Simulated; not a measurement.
# Zr2Mo4, r2SCAN: a self-consistent calculation at fixed positions

Program: an electronic-structure code (development build), plane waves with its own PAW datasets. The cell matches entry 1522745 of the Crystallography Open Database, at 0.976 times its volume per atom.

## Input

Lengths are in Å, energies in eV and positions fractional. Keys for the starting density, mixing and convergence are left out.

```yaml
crystal:
  lattice:
    - [0.0, 3.76253628, 3.76253628]
    - [3.76253628, 0.0, 3.76253628]
    - [3.76253628, 3.76253628, 0.0]
  atoms:
    - { symbol: Zr, position: [0.0, 0.0, 0.0] }
    - { symbol: Zr, position: [0.25, 0.25, 0.25] }
    - { symbol: Mo, position: [0.625, 0.625, 0.625] }
    - { symbol: Mo, position: [0.125, 0.625, 0.625] }
    - { symbol: Mo, position: [0.625, 0.625, 0.125] }
    - { symbol: Mo, position: [0.625, 0.125, 0.625] }
kpoints:
  mp_grid: { grid: [4, 4, 4], shift: [0.0, 0.0, 0.0] }
magnetization:
  spin_polarized: false
scf:
  occupations: { method: methfessel_paxton, width: 0.0324 }
  lower_state_search: "off"
hamiltonian:
  pseudopotentials: { kind: paw }
  xc: r2scan
basis:
  ecutwfc: 500
```

## Result

- Free energy: -28261.3107 eV per cell, -4710.2185 eV per atom (its zero depends on the PAW datasets)
- Energy extrapolated to zero smearing: -28261.3107 eV per cell
- Valence electrons: 80
- k-points at the start of the run: 8
- Spin: not polarised

Electrons near each atom are the smooth valence density's integral over a sphere (radii in Å: Zr 1.40, Mo 1.40). The spheres may overlap, only waves up to 11 Å⁻¹ are summed, and the values aren't ionic charges.

| Atom | Electrons |
|---|---|
| Zr 1 | 10.00 |
| Zr 2 | 10.00 |
| Mo 3 | 12.93 |
| Mo 4 | 12.93 |
| Mo 5 | 12.93 |
| Mo 6 | 12.93 |

Long-wave Fourier components of the smooth valence density, as its integral over the cell times exp(-iG·r), in electrons:

| h k l | d, Å | Re | Im |
|---|---|---|---|
| 0 0 1 | 4.345 | -6.36 | 6.36 |
| 0 1 0 | 4.345 | -6.36 | 6.36 |
| 1 0 0 | 4.345 | -6.36 | 6.36 |
| 1 1 1 | 4.345 | -6.36 | -6.36 |
| 1 2 1 | 2.660 | 10.1 | 0.00 |
| 2 1 1 | 2.660 | 10.1 | 0.00 |
| 0 1 -1 | 2.660 | 10.1 | 0.00 |
| 1 0 -1 | 2.660 | 10.1 | 0.00 |
| 1 1 2 | 2.660 | 10.1 | 0.00 |
| 1 -1 0 | 2.660 | 10.1 | 0.00 |
| 1 1 -1 | 2.269 | 11.5 | -11.5 |
| 1 2 0 | 2.269 | 11.5 | 11.5 |
| 1 2 2 | 2.269 | 11.5 | -11.5 |
| 2 1 0 | 2.269 | 11.5 | 11.5 |

This state isn't known to be the ground state.
